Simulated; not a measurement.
# S2O8Co2, a composed functional: a self-consistent calculation at fixed positions

Program: an electronic-structure code (development build), plane waves with its own PAW datasets. The cell is disordered. It was generated, and needn't be a real material.

## Input

Lengths are in Å, energies in eV and positions fractional. Keys for the starting density, mixing and convergence are left out.

```yaml
crystal:
  lattice:
    - [7.580777, -0.15351, 0.396715]
    - [-0.791542, 6.330902, 0.403658]
    - [-0.733195, -0.470699, 6.02203]
  atoms:
    - { symbol: S, position: [0.18787, 0.599033, 0.371638] }
    - { symbol: S, position: [0.090527, 0.007973, 0.624964] }
    - { symbol: O, position: [0.477078, 0.085671, 0.723128] }
    - { symbol: O, position: [0.350345, 0.217337, 0.346951] }
    - { symbol: Co, position: [0.599485, 0.55659, 0.623095] }
    - { symbol: Co, position: [0.700715, 0.039363, 0.322428] }
    - { symbol: O, position: [0.815356, 0.507164, 0.213263] }
    - { symbol: O, position: [0.229388, 0.316544, 0.964388] }
    - { symbol: O, position: [0.865338, 0.823366, 0.954318] }
    - { symbol: O, position: [0.331037, 0.914473, 0.061223] }
    - { symbol: O, position: [0.496956, 0.587781, 0.107211] }
    - { symbol: O, position: [0.990085, 0.508677, 0.765412] }
kpoints:
  mp_grid: { grid: [3, 3, 3], shift: [0.0, 0.5, 0.0] }
magnetization:
  spin_polarized: false
scf:
  occupations: { method: fermi_dirac, width: 0.1181 }
  lower_state_search: "off"
hamiltonian:
  pseudopotentials: { kind: paw }
  xc:
    exchange: { pbe: { weight: 1.0, kappa: 0.464, mu: 0.1121 } }
    correlation: { pbe: { weight: 1.0, beta: 0.0767 } }
basis:
  ecutwfc: 420
```

## Result

- Free energy: -16313.7057 eV per cell, -1359.4755 eV per atom (its zero depends on the PAW datasets)
- Energy extrapolated to zero smearing: -16312.7726 eV per cell
- Valence electrons: 94
- k-points at the start of the run: 14
- Spin: not polarised

Electrons near each atom are the smooth valence density's integral over a sphere (radii in Å: S 1.32, O 0.95, Co 1.39). The spheres may overlap, only waves up to 11 Å⁻¹ are summed, and the values aren't ionic charges.

| Atom | Electrons |
|---|---|
| S 1 | 4.48 |
| S 2 | 4.50 |
| O 3 | 5.08 |
| O 4 | 5.06 |
| Co 5 | 15.39 |
| Co 6 | 15.41 |
| O 7 | 5.07 |
| O 8 | 5.01 |
| O 9 | 5.07 |
| O 10 | 5.03 |
| O 11 | 5.06 |
| O 12 | 5.05 |

Long-wave Fourier components of the smooth valence density, as the integral over the cell of the density times exp(-iG·r), in electrons:

| h k l | d, Å | Re | Im |
|---|---|---|---|
| 1 0 0 | 7.500 | -16.4 | 10.5 |
| 0 1 0 | 6.329 | -3.59 | 2.08 |
| 0 0 1 | 6.071 | -6.26 | -4.80 |
| 1 -1 0 | 5.212 | 8.33 | -2.74 |
| 1 0 -1 | 4.883 | 2.84 | -13.0 |
| 1 0 1 | 4.570 | 13.3 | -6.96 |
| 1 1 0 | 4.533 | -8.12 | 1.83 |
| 0 1 -1 | 4.401 | 4.75 | 16.5 |
| 0 1 1 | 4.362 | -3.29 | -7.70 |
| 1 -1 -1 | 4.035 | -12.9 | -11.8 |
| 1 -1 1 | 3.879 | 11.6 | 11.5 |
| 2 0 0 | 3.750 | -5.92 | -8.02 |
| 1 1 -1 | 3.717 | -22.1 | -1.57 |
| 1 1 1 | 3.553 | 6.21 | -2.18 |

This state isn't known to be the ground state. Spin polarisation was switched off, and a magnetic state may lie much lower.
